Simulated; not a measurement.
# HoGa3, a composed functional: a self-consistent calculation at fixed positions

Program: an electronic-structure code (development build), plane waves with its own PAW datasets. The cell matches entry 1523404 of the Crystallography Open Database, at 1.032 times its volume per atom.

## Input

Lengths are in Å, energies in eV and positions fractional. Keys for the starting density, mixing and convergence are left out.

```yaml
crystal:
  lattice:
    - [4.28029992, 0.0, 0.0]
    - [0.0, 4.28029992, 0.0]
    - [0.0, 0.0, 4.28029992]
  atoms:
    - { symbol: Ho, position: [0.0, 0.0, 0.0] }
    - { symbol: Ga, position: [0.0, 0.5, 0.5] }
    - { symbol: Ga, position: [0.5, 0.0, 0.5] }
    - { symbol: Ga, position: [0.5, 0.5, 0.0] }
kpoints:
  mp_grid: { grid: [4, 4, 4], shift: [0.5, 0.5, 0.5] }
magnetization:
  spin_polarized: false
scf:
  occupations: { method: cold, width: 0.0827 }
  lower_state_search: "off"
hamiltonian:
  pseudopotentials: { kind: paw }
  xc:
    exchange: { pbe: { weight: 1.0, kappa: 0.679, mu: 0.1915 } }
    correlation: pbe
basis:
  ecutwfc: 420
```

## Result

- Free energy: -22585.9538 eV per cell, -5646.4884 eV per atom (its zero depends on the PAW datasets)
- Energy extrapolated to zero smearing: -22585.9553 eV per cell
- Valence electrons: 60
- k-points at the start of the run: 4
- Spin: not polarised

Electrons near each atom are the smooth valence density's integral over a sphere (radii in Å: Ho 1.40, Ga 1.40). The spheres may overlap, only waves up to 11 Å⁻¹ are summed, and the values aren't ionic charges.

| Atom | Electrons |
|---|---|
| Ho 1 | 19.11 |
| Ga 2 | 11.98 |
| Ga 3 | 11.98 |
| Ga 4 | 11.98 |

Long-wave Fourier components of the smooth valence density, as its integral over the cell times exp(-iG·r), in electrons:

| h k l | d, Å | Re | Im |
|---|---|---|---|
| 0 0 1 | 4.280 | 5.90 | 0.00 |
| 0 1 0 | 4.280 | 5.90 | 0.00 |
| 1 0 0 | 4.280 | 5.90 | 0.00 |
| 0 1 1 | 3.027 | 4.49 | 0.00 |
| 0 1 -1 | 3.027 | 4.49 | 0.00 |
| 1 0 1 | 3.027 | 4.49 | 0.00 |
| 1 0 -1 | 3.027 | 4.49 | 0.00 |
| 1 1 0 | 3.027 | 4.49 | 0.00 |
| 1 -1 0 | 3.027 | 4.49 | 0.00 |
| 1 1 1 | 2.471 | 35.8 | 0.00 |
| 1 1 -1 | 2.471 | 35.8 | 0.00 |
| 1 -1 1 | 2.471 | 35.8 | 0.00 |
| 1 -1 -1 | 2.471 | 35.8 | 0.00 |
| 0 0 2 | 2.140 | 32.0 | 0.00 |

This state isn't known to be the ground state.
